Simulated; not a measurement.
# SbSe4Pt3, HSE06: a self-consistent calculation at fixed positions

Program: an electronic-structure code (development build), plane waves with its own PAW datasets. The cell is a known structure type with other elements put in, at an estimated volume. It was generated, and needn't be a real material.

## Input

Lengths are in Å, energies in eV and positions fractional. Keys for the starting density, mixing and convergence are left out.

```yaml
crystal:
  lattice:
    - [-3.59945, 3.59945, 3.59945]
    - [3.59945, -3.59945, 3.59945]
    - [3.59945, 3.59945, -3.59945]
  atoms:
    - { symbol: Sb, position: [0.0, 0.0, 0.0] }
    - { symbol: Se, position: [0.3804, 0.3804, 0.3804] }
    - { symbol: Se, position: [0.6196, 0.0, 0.0] }
    - { symbol: Se, position: [0.0, 0.0, 0.6196] }
    - { symbol: Se, position: [0.0, 0.6196, 0.0] }
    - { symbol: Pt, position: [0.0, 0.5, 0.5] }
    - { symbol: Pt, position: [0.5, 0.0, 0.5] }
    - { symbol: Pt, position: [0.5, 0.5, 0.0] }
kpoints:
  mp_grid: { grid: [2, 2, 2], shift: [0, 0, 0] }
magnetization:
  spin_polarized: false
scf:
  occupations: { method: gaussian, width: 0.0116 }
hamiltonian:
  pseudopotentials: { kind: paw }
  xc: hse06
basis:
  ecutwfc: 420
```

## Result

The hybrid ran on the mesh above. Its free energy and density were then corrected to a 4×4×4 mesh, by adding the change that a PBE run showed between the two meshes.

- Free energy: -65939.8150 eV per cell, -8242.4769 eV per atom (its zero depends on the PAW datasets)
- Valence electrons: 133
- k-points at the start of the run: 3
- Spin: not polarised

Electrons near each atom are the smooth valence density's integral over a sphere (radii in Å: Sb 1.40, Se 1.40, Pt 1.40). The spheres may overlap, only waves up to 11 Å⁻¹ are summed, and the values aren't ionic charges.

| Atom | Electrons |
|---|---|
| Sb 1 | 13.50 |
| Se 2 | 14.93 |
| Se 3 | 14.93 |
| Se 4 | 14.93 |
| Se 5 | 14.93 |
| Pt 6 | 16.59 |
| Pt 7 | 16.59 |
| Pt 8 | 16.59 |

Long-wave Fourier components of the smooth valence density, as its integral over the cell times exp(-iG·r), in electrons:

| h k l | d, Å | Re | Im |
|---|---|---|---|
| 0 0 1 | 5.090 | 4.30 | 0.00 |
| 0 1 0 | 5.090 | 4.30 | 0.00 |
| 0 1 -1 | 5.090 | 4.30 | 0.00 |
| 1 0 0 | 5.090 | 4.30 | 0.00 |
| 1 0 -1 | 5.090 | 4.30 | 0.00 |
| 1 -1 0 | 5.090 | 4.30 | 0.00 |
| 1 1 -1 | 3.599 | 12.8 | 0.00 |
| 1 -1 1 | 3.599 | 12.8 | 0.00 |
| 1 -1 -1 | 3.599 | 12.8 | 0.00 |
| 0 1 1 | 2.939 | -6.19 | 25.4 |
| 0 1 -2 | 2.939 | -6.19 | 25.4 |
| 0 2 -1 | 2.939 | -6.19 | -25.4 |
| 1 0 1 | 2.939 | -6.19 | 25.4 |
| 1 0 -2 | 2.939 | -6.19 | 25.4 |

This state isn't known to be the ground state.
